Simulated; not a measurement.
# NLi3, a composed functional: a self-consistent calculation at fixed positions

Program: an electronic-structure code (development build), plane waves with its own PAW datasets. The cell is a slab in vacuum. It was generated, and needn't be a real material.

## Input

Lengths are in Å, energies in eV and positions fractional. Keys for the starting density, mixing and convergence are left out.

```yaml
crystal:
  lattice:
    - [3.789293, 0.0, 0.0]
    - [-0.058716, 3.991001, 0.0]
    - [0.0, 0.0, 11.630835]
  atoms:
    - { symbol: "N", position: [0.089229, 0.027952, 0.041641] }
    - { symbol: Li, position: [0.036907, 0.518872, 0.054186] }
    - { symbol: Li, position: [0.55938, 0.01306, 0.145115] }
    - { symbol: Li, position: [0.037802, 0.040713, 0.233337] }
kpoints:
  mp_grid: { grid: [5, 5, 1], shift: [0.0, 0.5, 0.0] }
magnetization:
  spin_polarized: false
scf:
  occupations: { method: cold, width: 0.2071 }
  lower_state_search: "off"
hamiltonian:
  pseudopotentials: { kind: paw }
  xc: { exchange: { pbe: 0.39, b88: 0.61 }, correlation: pbe }
basis:
  ecutwfc: 420
```

## Result

- Free energy: -996.8942 eV per cell, -249.2235 eV per atom (its zero depends on the PAW datasets)
- Energy extrapolated to zero smearing: -996.8946 eV per cell
- Valence electrons: 14
- k-points at the start of the run: 13
- Spin: not polarised

Electrons near each atom are the smooth valence density's integral over a sphere (radii in Å: N 1.02, Li 1.40). The spheres may overlap, only waves up to 11 Å⁻¹ are summed, and the values aren't ionic charges.

| Atom | Electrons |
|---|---|
| N 1 | 4.48 |
| Li 2 | 3.02 |
| Li 3 | 2.79 |
| Li 4 | 2.60 |

Long-wave Fourier components of the smooth valence density, as its integral over the cell times exp(-iG·r), in electrons:

| h k l | d, Å | Re | Im |
|---|---|---|---|
| 0 0 1 | 11.631 | 9.63 | -7.19 |
| 0 0 2 | 5.815 | 3.03 | -6.94 |
| 0 1 0 | 3.991 | 6.15 | -1.18 |
| 0 0 3 | 3.877 | 1.22 | -3.67 |
| 1 0 0 | 3.789 | 5.55 | -2.43 |
| 0 1 1 | 3.775 | 2.79 | -4.48 |
| 0 1 -1 | 3.775 | 4.25 | 3.20 |
| 1 0 1 | 3.603 | 3.58 | -4.13 |
| 1 0 -1 | 3.603 | 4.86 | -0.10 |
| 0 1 2 | 3.291 | -0.97 | -2.83 |
| 0 1 -2 | 3.291 | -0.05 | 3.04 |
| 1 0 2 | 3.175 | 1.98 | -3.26 |
| 1 0 -2 | 3.175 | 3.47 | -0.18 |
| 0 0 4 | 2.908 | 1.90 | -2.99 |

This state isn't known to be the ground state.
